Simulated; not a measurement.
# Au4Ca10, a composed functional: a self-consistent calculation at fixed positions

Program: an electronic-structure code (development build), plane waves with its own PAW datasets. The cell is a slab in vacuum. It was generated, and needn't be a real material.

## Input

Lengths are in Å, energies in eV and positions fractional. Keys for the starting density, mixing and convergence are left out.

```yaml
crystal:
  lattice:
    - [7.932249, 0.0, 0.0]
    - [-0.000583, 6.760756, 0.0]
    - [0.0, 0.0, 24.0763099]
  atoms:
    - { symbol: Au, position: [0.072807, 0.636744, 0.64695587] }
    - { symbol: Au, position: [0.640392, 0.626234, 0.47844905] }
    - { symbol: Au, position: [0.104692, 0.10311, 0.48215692] }
    - { symbol: Au, position: [0.525104, 0.062878, 0.62142553] }
    - { symbol: Ca, position: [0.865125, 0.963129, 0.55705698] }
    - { symbol: Ca, position: [0.361791, 0.761705, 0.57366343] }
    - { symbol: Ca, position: [0.712674, 0.392244, 0.36415968] }
    - { symbol: Ca, position: [0.874224, 0.904212, 0.40018859] }
    - { symbol: Ca, position: [0.303682, 0.717233, 0.39897347] }
    - { symbol: Ca, position: [0.179877, 0.202439, 0.35304414] }
    - { symbol: Ca, position: [0.715952, 0.441687, 0.61273956] }
    - { symbol: Ca, position: [0.013844, 0.488294, 0.5102694] }
    - { symbol: Ca, position: [0.475558, 0.210251, 0.48847919] }
    - { symbol: Ca, position: [0.25084, 0.22234, 0.6108752] }
kpoints:
  mp_grid: { grid: [3, 3, 1], shift: [0.0, 0.0, 0.0] }
magnetization:
  spin_polarized: false
scf:
  occupations: { method: fermi_dirac }
  lower_state_search: "off"
hamiltonian:
  pseudopotentials: { kind: paw }
  xc: { exchange: r2scan, correlation: pbe }
efield:
  axis: 3
  dipole_correction: true
basis:
  ecutwfc: 500
```

## Result

- Free energy: -70862.6097 eV per cell, -5061.6150 eV per atom (its zero depends on the PAW datasets)
- Energy extrapolated to zero smearing: -70862.4322 eV per cell
- Valence electrons: 176
- k-points at the start of the run: 5
- Spin: not polarised

Electrons near each atom are the smooth valence density's integral over a sphere (radii in Å: Au 1.40, Ca 1.40). The spheres may overlap, only waves up to 11 Å⁻¹ are summed, and the values aren't ionic charges.

| Atom | Electrons |
|---|---|
| Au 1 | 17.76 |
| Au 2 | 17.78 |
| Au 3 | 17.88 |
| Au 4 | 17.97 |
| Ca 5 | 8.37 |
| Ca 6 | 8.43 |
| Ca 7 | 8.26 |
| Ca 8 | 8.34 |
| Ca 9 | 8.26 |
| Ca 10 | 8.29 |
| Ca 11 | 8.32 |
| Ca 12 | 8.39 |
| Ca 13 | 8.33 |
| Ca 14 | 8.55 |

Long-wave Fourier components of the smooth valence density, as its integral over the cell times exp(-iG·r), in electrons:

| h k l | d, Å | Re | Im |
|---|---|---|---|
| 0 0 1 | 24.076 | -144 | 17.0 |
| 0 0 2 | 12.038 | 68.4 | -22.8 |
| 0 0 3 | 8.025 | 2.02 | 13.5 |
| 1 0 0 | 7.932 | 4.56 | -6.17 |
| 1 0 1 | 7.534 | 2.18 | -0.55 |
| 1 0 -1 | 7.534 | -6.86 | 6.38 |
| 0 1 0 | 6.761 | 3.62 | -1.79 |
| 1 0 2 | 6.624 | -6.99 | 10.9 |
| 1 0 -2 | 6.624 | 4.63 | -3.18 |
| 0 1 1 | 6.509 | -10.5 | 1.41 |
| 0 1 -1 | 6.509 | 0.82 | 0.83 |
| 0 0 4 | 6.019 | -30.6 | 5.07 |
| 0 1 2 | 5.895 | 9.73 | -2.24 |
| 0 1 -2 | 5.895 | 2.97 | 2.72 |

This state isn't known to be the ground state.
